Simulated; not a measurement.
# Al7P8, PBE: a self-consistent calculation at fixed positions

Program: an electronic-structure code (development build), plane waves with its own PAW datasets. The cell is a crystal's, with a point defect. It was generated, and needn't be a real material.

## Input

Lengths are in Å, energies in eV and positions fractional. Keys for the starting density, mixing and convergence are left out.

```yaml
crystal:
  lattice:
    - [0.0, 5.49335323, 5.49335323]
    - [5.49335323, 0.0, 5.49335323]
    - [5.49335323, 5.49335323, 0.0]
  atoms:
    - { symbol: Al, position: [0.0, 0.0, 0.5] }
    - { symbol: Al, position: [0.0, 0.5, 0.0] }
    - { symbol: Al, position: [0.0, 0.5, 0.5] }
    - { symbol: Al, position: [0.5, 0.0, 0.0] }
    - { symbol: Al, position: [0.5, 0.0, 0.5] }
    - { symbol: Al, position: [0.5, 0.5, 0.0] }
    - { symbol: Al, position: [0.5, 0.5, 0.5] }
    - { symbol: P, position: [0.123684376, 0.123684376, 0.123684376], spin: 0.25 }
    - { symbol: P, position: [0.123684376, 0.123684376, 0.628946872], spin: 0.25 }
    - { symbol: P, position: [0.123684376, 0.628946872, 0.123684376], spin: 0.25 }
    - { symbol: P, position: [0.125, 0.625, 0.625] }
    - { symbol: P, position: [0.628946872, 0.123684376, 0.123684376], spin: 0.25 }
    - { symbol: P, position: [0.625, 0.125, 0.625] }
    - { symbol: P, position: [0.625, 0.625, 0.125] }
    - { symbol: P, position: [0.625, 0.625, 0.625] }
kpoints:
  mp_grid: { grid: [3, 3, 3], shift: [0.0, 0.0, 0.0] }
magnetization:
  spin_polarized: true
scf:
  occupations: { method: fermi_dirac }
hamiltonian:
  pseudopotentials: { kind: paw }
  xc: pbe
basis:
  ecutwfc: 420
total_charge: -2
```

## Result

- Free energy: -9803.6767 eV per cell, -653.5784 eV per atom (its zero depends on the PAW datasets)
- Energy extrapolated to zero smearing: -9803.5905 eV per cell
- Valence electrons: 63
- k-points at the start of the run: 4
- Spin: collinear, with every site's spin moment under 0.01 μB

Electrons near each atom are the smooth valence density's integral over a sphere (radii in Å: Al 1.40, P 1.39). The spheres may overlap, only waves up to 11 Å⁻¹ are summed, and the values aren't ionic charges.

| Atom | Electrons |
|---|---|
| Al 1 | 2.34 |
| Al 2 | 2.34 |
| Al 3 | 2.34 |
| Al 4 | 2.34 |
| Al 5 | 2.34 |
| Al 6 | 2.34 |
| Al 7 | 2.34 |
| P 8 | 4.60 |
| P 9 | 4.60 |
| P 10 | 4.60 |
| P 11 | 4.81 |
| P 12 | 4.60 |
| P 13 | 4.81 |
| P 14 | 4.81 |
| P 15 | 4.81 |

Long-wave Fourier components of the smooth valence density, as its integral over the cell times exp(-iG·r), in electrons:

| h k l | d, Å | Re | Im |
|---|---|---|---|
| 0 1 0 | 6.343 | -1.67 | -0.04 |
| 1 0 0 | 6.343 | -1.67 | -0.04 |
| 0 0 1 | 6.343 | -1.67 | -0.04 |
| 1 1 1 | 6.343 | -1.67 | 0.04 |
| 0 1 1 | 5.493 | -1.53 | 0.00 |
| 1 0 1 | 5.493 | -1.53 | 0.00 |
| 1 1 0 | 5.493 | -1.53 | 0.00 |
| 1 -1 0 | 3.884 | -0.93 | 0.00 |
| 0 1 -1 | 3.884 | -0.93 | 0.00 |
| 1 0 -1 | 3.884 | -0.93 | 0.00 |
| 1 2 1 | 3.884 | -0.93 | 0.00 |
| 2 1 1 | 3.884 | -0.93 | 0.00 |
| 1 1 2 | 3.884 | -0.93 | 0.00 |
| 1 -1 1 | 3.313 | -0.62 | -0.08 |

This state isn't known to be the ground state.
